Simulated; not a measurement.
# Sb4Pd4Se4, r2SCAN: a self-consistent calculation at fixed positions

Program: an electronic-structure code (development build), plane waves with its own PAW datasets. The cell is a crystal's, with a point defect. It was generated, and needn't be a real material.

## Input

Lengths are in Å, energies in eV and positions fractional. Keys for the starting density, mixing and convergence are left out.

```yaml
crystal:
  lattice:
    - [6.256682, -0.028587, 0.000375]
    - [-0.028587, 6.237189, 0.11071]
    - [0.000375, 0.11071, 6.106051]
  atoms:
    - { symbol: Sb, position: [0.245509, 0.739978, 0.246101] }
    - { symbol: Pd, position: [0.244496, 0.2464, 0.768033] }
    - { symbol: Pd, position: [0.77349, 0.722482, 0.764476] }
    - { symbol: Pd, position: [0.761278, 0.249708, 0.252995] }
    - { symbol: Sb, position: [0.081073, 0.118838, 0.106787] }
    - { symbol: Sb, position: [0.399784, 0.918532, 0.621714] }
    - { symbol: Sb, position: [0.618519, 0.377053, 0.863197] }
    - { symbol: Pd, position: [0.862148, 0.620564, 0.391263] }
    - { symbol: Se, position: [0.632967, 0.868794, 0.12843] }
    - { symbol: Se, position: [0.871023, 0.13389, 0.633197] }
    - { symbol: Se, position: [0.147809, 0.63414, 0.909161] }
    - { symbol: Se, position: [0.354423, 0.380945, 0.383415] }
kpoints:
  mp_grid: { grid: [3, 3, 3], shift: [0.0, 0.5, 0.0] }
magnetization:
  spin_polarized: false
scf:
  occupations: { method: fermi_dirac }
  lower_state_search: "off"
hamiltonian:
  pseudopotentials: { kind: paw }
  xc: r2scan
basis:
  ecutwfc: 500
```

## Result

- Free energy: -75850.4320 eV per cell, -6320.8693 eV per atom (its zero depends on the PAW datasets)
- Energy extrapolated to zero smearing: -75850.3317 eV per cell
- Valence electrons: 196
- k-points at the start of the run: 14
- Spin: not polarised

Electrons near each atom are the smooth valence density's integral over a sphere (radii in Å: Sb 1.40, Pd 1.40, Se 1.40). The spheres may overlap, only waves up to 11 Å⁻¹ are summed, and the values aren't ionic charges.

| Atom | Electrons |
|---|---|
| Sb 1 | 13.57 |
| Pd 2 | 17.74 |
| Pd 3 | 17.58 |
| Pd 4 | 17.61 |
| Sb 5 | 13.37 |
| Sb 6 | 13.14 |
| Sb 7 | 13.26 |
| Pd 8 | 17.37 |
| Se 9 | 15.11 |
| Se 10 | 15.14 |
| Se 11 | 15.33 |
| Se 12 | 15.16 |

Long-wave Fourier components of the smooth valence density, as the integral over the cell of the density times exp(-iG·r), in electrons:

| h k l | d, Å | Re | Im |
|---|---|---|---|
| 1 0 0 | 6.256 | 6.35 | 8.44 |
| 0 1 0 | 6.234 | -4.23 | -3.02 |
| 0 0 1 | 6.103 | 1.72 | 1.96 |
| 0 1 1 | 4.441 | 5.81 | 7.75 |
| 1 -1 0 | 4.436 | 3.64 | 1.89 |
| 1 1 0 | 4.396 | -6.34 | 2.09 |
| 1 0 1 | 4.370 | 6.58 | -5.58 |
| 1 0 -1 | 4.368 | -2.20 | -3.87 |
| 0 1 -1 | 4.285 | -1.24 | 2.78 |
| 1 -1 -1 | 3.632 | -7.73 | -14.4 |
| 1 1 1 | 3.611 | 8.43 | -17.0 |
| 1 -1 1 | 3.546 | 7.10 | 25.2 |
| 1 1 -1 | 3.525 | 3.44 | 20.0 |
| 2 0 0 | 3.128 | -45.9 | 7.74 |

This state isn't known to be the ground state.
